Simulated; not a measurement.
# P2F6B2, r2SCAN: a self-consistent calculation at fixed positions

Program: an electronic-structure code (development build), plane waves with its own PAW datasets. The cell is a known structure type with other elements put in, then strained and with its atoms displaced. It was generated, and needn't be a real material.

## Input

Lengths are in Å, energies in eV and positions fractional. Keys for the starting density, mixing and convergence are left out.

```yaml
crystal:
  lattice:
    - [2.533522, 4.282621, 0.052898]
    - [-2.452755, 4.235991, 0.016414]
    - [0.010921, -2.79803, 5.078736]
  atoms:
    - { symbol: P, position: [0.992303, 0.987053, 0.998624] }
    - { symbol: P, position: [0.489168, 0.504428, 0.491098] }
    - { symbol: F, position: [0.937441, 0.256244, 0.7446] }
    - { symbol: F, position: [0.5347, 0.94821, 0.738813] }
    - { symbol: F, position: [0.266209, 0.541927, 0.745182] }
    - { symbol: F, position: [0.038891, 0.752299, 0.23857] }
    - { symbol: F, position: [0.446148, 0.052526, 0.245384] }
    - { symbol: F, position: [0.739273, 0.456579, 0.249581] }
    - { symbol: B, position: [0.238944, 0.257876, 0.748139] }
    - { symbol: B, position: [0.751246, 0.736079, 0.245964] }
kpoints:
  mp_grid: { grid: [4, 5, 4], shift: [0.5, 0.5, 0.5] }
magnetization:
  spin_polarized: false
scf:
  occupations: { method: gaussian, width: 0.038 }
  lower_state_search: "off"
hamiltonian:
  pseudopotentials: { kind: paw }
  xc: r2scan
basis:
  ecutwfc: 500
```

## Result

- Free energy: -6673.7394 eV per cell, -667.3739 eV per atom (its zero depends on the PAW datasets)
- Energy extrapolated to zero smearing: -6673.7388 eV per cell
- Valence electrons: 58
- k-points at the start of the run: 40
- Spin: not polarised

Electrons near each atom are the smooth valence density's integral over a sphere (radii in Å: P 1.39, F 0.96, B 1.15). The spheres may overlap, only waves up to 11 Å⁻¹ are summed, and the values aren't ionic charges.

| Atom | Electrons |
|---|---|
| P 1 | 4.36 |
| P 2 | 4.40 |
| F 3 | 6.77 |
| F 4 | 6.78 |
| F 5 | 6.80 |
| F 6 | 6.80 |
| F 7 | 6.75 |
| F 8 | 6.84 |
| B 9 | 3.89 |
| B 10 | 4.05 |

Long-wave Fourier components of the smooth valence density, as its integral over the cell times exp(-iG·r), in electrons:

| h k l | d, Å | Re | Im |
|---|---|---|---|
| 0 0 1 | 5.101 | -0.11 | -0.14 |
| 1 0 0 | 4.196 | -1.02 | 0.11 |
| 0 1 0 | 4.106 | -0.53 | 0.20 |
| 1 1 -1 | 4.085 | -0.46 | 0.10 |
| 1 1 0 | 3.747 | -2.17 | -0.26 |
| 1 0 -1 | 3.740 | -2.27 | 0.52 |
| 0 1 -1 | 3.734 | -2.89 | 0.65 |
| 1 0 1 | 2.899 | 9.82 | -0.31 |
| 0 1 1 | 2.842 | 9.19 | 0.24 |
| 1 1 -2 | 2.823 | 8.10 | 0.09 |
| 0 0 2 | 2.550 | -28.3 | -2.16 |
| 1 1 1 | 2.504 | 0.60 | 1.01 |
| 1 -1 0 | 2.493 | -9.31 | -0.67 |
| 0 1 -2 | 2.492 | -0.05 | 0.93 |

This state isn't known to be the ground state.
